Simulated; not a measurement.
# Am2P2, PBE +U: a self-consistent calculation at fixed positions

Program: an electronic-structure code (development build), plane waves with its own PAW datasets. The cell is a known structure type with other elements put in, at an estimated volume. It was generated, and needn't be a real material.

## Input

Lengths are in Å, energies in eV and positions fractional. Keys for the starting density, mixing and convergence are left out.

```yaml
crystal:
  lattice:
    - [2.92939668, 2.92939668, 0.0]
    - [-2.92939668, 2.92939668, 0.0]
    - [0.0, 0.0, 5.85879336]
  atoms:
    - { symbol: Am, position: [0.0, 0.0, 0.0], spin: 6.0 }
    - { symbol: Am, position: [0.5, 0.5, 0.5], spin: 6.0 }
    - { symbol: P, position: [0.0, 0.0, 0.5] }
    - { symbol: P, position: [0.5, 0.5, 0.0] }
kpoints:
  mp_grid: { grid: [4, 4, 3], shift: [0.5, 0.5, 0.0] }
magnetization:
  spin_polarized: true
scf:
  occupations: { method: fermi_dirac }
hamiltonian:
  pseudopotentials: { kind: paw }
  xc: pbe
  hubbard:
    projectors: all-electron-ortho-atomic
    sites: [{ species: Am, l: f, u_eff: 2.82 }]
basis:
  ecutwfc: 420
```

## Result

- Free energy: -32744.7230 eV per cell, -8186.1807 eV per atom (its zero depends on the PAW datasets)
- Energy extrapolated to zero smearing: -32744.6802 eV per cell
- Valence electrons: 44
- k-points at the start of the run: 24 (the crystal's symmetry wasn't imposed)
- Spin: collinear
- Total spin moment of the cell: about 12.1 μB

Electrons near each atom are the smooth valence density's integral over a sphere (radii in Å: Am 1.40, P 1.39). The spheres may overlap, only waves up to 11 Å⁻¹ are summed, and the values aren't ionic charges. The spin moments are the program's own, from other spheres that don't overlap.

| Atom | Electrons | Spin moment, μB |
|---|---|---|
| Am 1 | 14.28 | 5.91 |
| Am 2 | 14.28 | 5.91 |
| P 3 | 4.57 | -0.20 |
| P 4 | 4.57 | -0.20 |

Long-wave Fourier components of the smooth valence density, as the integral over the cell of the density times exp(-iG·r), in electrons:

| h k l | d, Å | Re | Im |
|---|---|---|---|
| 0 1 1 | 3.383 | 14.8 | 0.00 |
| 0 1 -1 | 3.383 | 14.8 | 0.00 |
| 1 0 1 | 3.383 | 14.8 | 0.00 |
| 1 0 -1 | 3.383 | 14.8 | 0.00 |
| 1 -1 0 | 2.929 | 20.2 | 0.00 |
| 0 0 2 | 2.929 | 20.2 | 0.00 |
| 1 1 0 | 2.929 | 20.2 | 0.00 |
| 0 1 2 | 2.392 | 0.03 | 0.00 |
| 0 1 -2 | 2.392 | 0.03 | 0.00 |
| 1 0 2 | 2.392 | -0.03 | 0.00 |
| 1 0 -2 | 2.392 | -0.03 | 0.00 |
| 1 -1 2 | 2.071 | 10.7 | 0.00 |
| 1 -1 -2 | 2.071 | 10.7 | 0.00 |
| 2 0 0 | 2.071 | 10.8 | 0.00 |

This state isn't known to be the ground state. An open f shell has many self-consistent states, and a run often ends in a higher one.
